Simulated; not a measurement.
# Ni3Se2Pb2, r2SCAN with spin-orbit coupling: a self-consistent calculation at fixed positions

Program: an electronic-structure code (development build), plane waves with its own PAW datasets. The cell is strained, with displaced atoms. It was generated, and needn't be a real material.

## Input

Lengths are in Å, energies in eV and positions fractional. Keys for the starting density, mixing and convergence are left out.

```yaml
crystal:
  lattice:
    - [2.840547, 4.872358, -0.015218]
    - [-2.77098, 4.832193, -0.017122]
    - [-0.021575, -3.250681, 4.867102]
  atoms:
    - { symbol: Ni, position: [0.016446, 0.994519, 0.493655] }
    - { symbol: Ni, position: [0.531197, 0.977335, 0.519343] }
    - { symbol: Ni, position: [0.989379, 0.45387, 0.512465] }
    - { symbol: Se, position: [0.292391, 0.273027, 0.819947] }
    - { symbol: Se, position: [0.719984, 0.699347, 0.14688] }
    - { symbol: Pb, position: [0.52655, 0.441337, 0.468072] }
    - { symbol: Pb, position: [0.011418, 0.009325, 0.998029] }
kpoints:
  mp_grid: { grid: [4, 4, 4], shift: [0.0, 0.5, 0.5] }
magnetization:
  noncollinear: true
  spin_orbit: true
scf:
  occupations: { method: gaussian, width: 0.1963 }
hamiltonian:
  pseudopotentials: { kind: paw_fr }
  xc: r2scan
basis:
  ecutwfc: 500
```

## Result

- Free energy: -52256.8639 eV per cell, -7465.2663 eV per atom (its zero depends on the PAW datasets)
- Energy extrapolated to zero smearing: -52256.8285 eV per cell
- Valence electrons: 114
- k-points at the start of the run: 32
- Spin: spinor wavefunctions, with every site's spin moment under 0.01 μB

Electrons near each atom are the smooth valence density's integral over a sphere (radii in Å: Ni 1.38, Se 1.40, Pb 1.40). The spheres may overlap, only waves up to 11 Å⁻¹ are summed, and the values aren't ionic charges.

| Atom | Electrons |
|---|---|
| Ni 1 | 17.75 |
| Ni 2 | 17.78 |
| Ni 3 | 18.04 |
| Se 4 | 15.56 |
| Se 5 | 15.11 |
| Pb 6 | 12.13 |
| Pb 7 | 11.97 |

Long-wave Fourier components of the smooth valence density, as its integral over the cell times exp(-iG·r), in electrons:

| h k l | d, Å | Re | Im |
|---|---|---|---|
| 0 0 1 | 4.856 | -33.8 | 2.03 |
| 1 0 0 | 4.630 | 10.1 | 3.75 |
| 1 1 -1 | 4.612 | 12.1 | 8.12 |
| 0 1 0 | 4.577 | 10.9 | -6.57 |
| 1 0 -1 | 4.064 | -20.4 | -1.98 |
| 0 1 -1 | 4.031 | -21.0 | 2.99 |
| 1 1 0 | 4.026 | -18.2 | -6.01 |
| 1 1 -2 | 2.922 | 19.8 | -16.6 |
| 1 0 1 | 2.917 | 15.6 | -2.40 |
| 0 1 1 | 2.902 | 14.5 | 8.11 |
| 2 1 -1 | 2.820 | 19.8 | 6.31 |
| 1 -1 0 | 2.805 | 21.3 | -0.66 |
| 1 2 -1 | 2.785 | 23.6 | -3.32 |
| 1 0 -2 | 2.506 | -1.43 | 6.20 |

This state isn't known to be the ground state.
